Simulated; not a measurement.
# Se, r2SCAN50: a self-consistent calculation at fixed positions

Program: an electronic-structure code (development build), plane waves with its own PAW datasets. The system is an isolated atom, molecule or cluster in a periodic box.

## Input

Lengths are in Å, energies in eV and positions fractional. Keys for the starting density, mixing and convergence are left out.

```yaml
crystal:
  lattice:
    - [7.827296, 0.0, 0.0]
    - [0.0, 7.648481, 0.0]
    - [0.0, 0.0, 7.340549]
  atoms:
    - { symbol: Se, position: [0.5, 0.5, 0.5], spin: 2.0 }
kpoints:
  mp_grid: { grid: [1, 1, 1], shift: [0, 0, 0] }
magnetization:
  spin_polarized: true
scf:
  occupations: { method: fermi_dirac }
hamiltonian:
  pseudopotentials: { kind: paw }
  xc: r2scan50
basis:
  ecutwfc: 500
```

## Result

- Free energy: -5474.5168 eV per cell, -5474.5168 eV per atom (its zero depends on the PAW datasets)
- Energy extrapolated to zero smearing: -5474.5168 eV per cell
- Valence electrons: 16
- k-points at the start of the run: 1
- Spin: collinear
- Total spin moment of the cell: about 2.0 μB

Electrons near each atom are the smooth valence density's integral over a sphere (radii in Å: Se 1.40). The spheres may overlap, only waves up to 11 Å⁻¹ are summed, and the values aren't ionic charges. The spin moments are the program's own, from other spheres that don't overlap.

| Atom | Electrons | Spin moment, μB |
|---|---|---|
| Se 1 | 14.48 | 2.00 |

Long-wave Fourier components of the smooth valence density, as its integral over the cell times exp(-iG·r), in electrons:

| h k l | d, Å | Re | Im |
|---|---|---|---|
| 1 0 0 | 7.827 | -14.9 | 0.00 |
| 0 1 0 | 7.649 | -14.9 | 0.00 |
| 0 0 1 | 7.340 | -14.8 | 0.00 |
| 1 1 0 | 5.470 | 14.1 | 0.00 |
| 1 -1 0 | 5.470 | 13.8 | 0.00 |
| 1 0 1 | 5.354 | 13.8 | 0.00 |
| 1 0 -1 | 5.354 | 14.0 | 0.00 |
| 0 1 1 | 5.296 | 13.9 | 0.00 |
| 0 1 -1 | 5.296 | 13.8 | 0.00 |
| 1 1 1 | 4.386 | -13.1 | 0.00 |
| 1 1 -1 | 4.386 | -13.2 | 0.00 |
| 1 -1 1 | 4.386 | -12.8 | 0.00 |
| 1 -1 -1 | 4.386 | -13.0 | 0.00 |
| 2 0 0 | 3.914 | 12.3 | 0.00 |

This state isn't known to be the ground state.
